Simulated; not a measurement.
# In2ZnTe4, HSE06: a self-consistent calculation at fixed positions

Program: an electronic-structure code (development build), plane waves with its own PAW datasets. The cell is a known structure type with other elements put in, at an estimated volume. It was generated, and needn't be a real material.

## Input

Lengths are in Å, energies in eV and positions fractional. Keys for the starting density, mixing and convergence are left out.

```yaml
crystal:
  lattice:
    - [0.0, 6.106922, 0.0]
    - [6.106922, 0.0, 0.0]
    - [3.053461, 3.053461, -6.21944]
  atoms:
    - { symbol: In, position: [0.5, 0.5, 0.0] }
    - { symbol: Zn, position: [0.0, 0.0, 0.0] }
    - { symbol: In, position: [0.75, 0.25, 0.5] }
    - { symbol: Te, position: [0.375, 0.375, 0.75] }
    - { symbol: Te, position: [0.625, 0.125, 0.25] }
    - { symbol: Te, position: [0.875, 0.875, 0.75] }
    - { symbol: Te, position: [0.125, 0.625, 0.25] }
kpoints:
  mp_grid: { grid: [2, 2, 2], shift: [0, 0, 0] }
magnetization:
  spin_polarized: false
scf:
  occupations: { method: gaussian, width: 0.153 }
hamiltonian:
  pseudopotentials: { kind: paw }
  xc: hse06
basis:
  ecutwfc: 420
```

## Result

The hybrid ran on the mesh above. Its free energy and density were then corrected to a 4×4×3 mesh, by adding the change that a PBE run showed between the two meshes.

- Free energy: -42462.5033 eV per cell, -6066.0719 eV per atom (its zero depends on the PAW datasets)
- Valence electrons: 102
- k-points at the start of the run: 4
- Spin: not polarised

Electrons near each atom are the smooth valence density's integral over a sphere (radii in Å: In 1.40, Zn 1.40, Te 1.40). The spheres may overlap, only waves up to 11 Å⁻¹ are summed, and the values aren't ionic charges.

| Atom | Electrons |
|---|---|
| In 1 | 11.63 |
| Zn 2 | 11.19 |
| In 3 | 11.63 |
| Te 4 | 14.25 |
| Te 5 | 14.25 |
| Te 6 | 14.25 |
| Te 7 | 14.25 |

Long-wave Fourier components of the smooth valence density, as its integral over the cell times exp(-iG·r), in electrons:

| h k l | d, Å | Re | Im |
|---|---|---|---|
| 0 0 1 | 6.219 | 10.8 | 0.00 |
| 0 1 0 | 5.482 | -0.13 | -10.6 |
| 0 1 1 | 5.482 | -0.13 | 10.6 |
| 1 0 0 | 5.482 | -0.13 | 10.6 |
| 1 0 1 | 5.482 | -0.13 | -10.6 |
| 1 1 1 | 4.318 | 9.66 | 0.00 |
| 1 -1 0 | 4.318 | 9.66 | 0.00 |
| 1 1 0 | 3.547 | 26.3 | 43.0 |
| 1 1 2 | 3.547 | 26.3 | -43.0 |
| 1 -1 1 | 3.547 | 26.3 | 43.0 |
| 1 -1 -1 | 3.547 | 26.3 | -43.0 |
| 0 1 2 | 3.430 | 0.66 | -8.21 |
| 0 1 -1 | 3.430 | 0.66 | 8.21 |
| 1 0 2 | 3.430 | 0.66 | 8.21 |

This state isn't known to be the ground state.
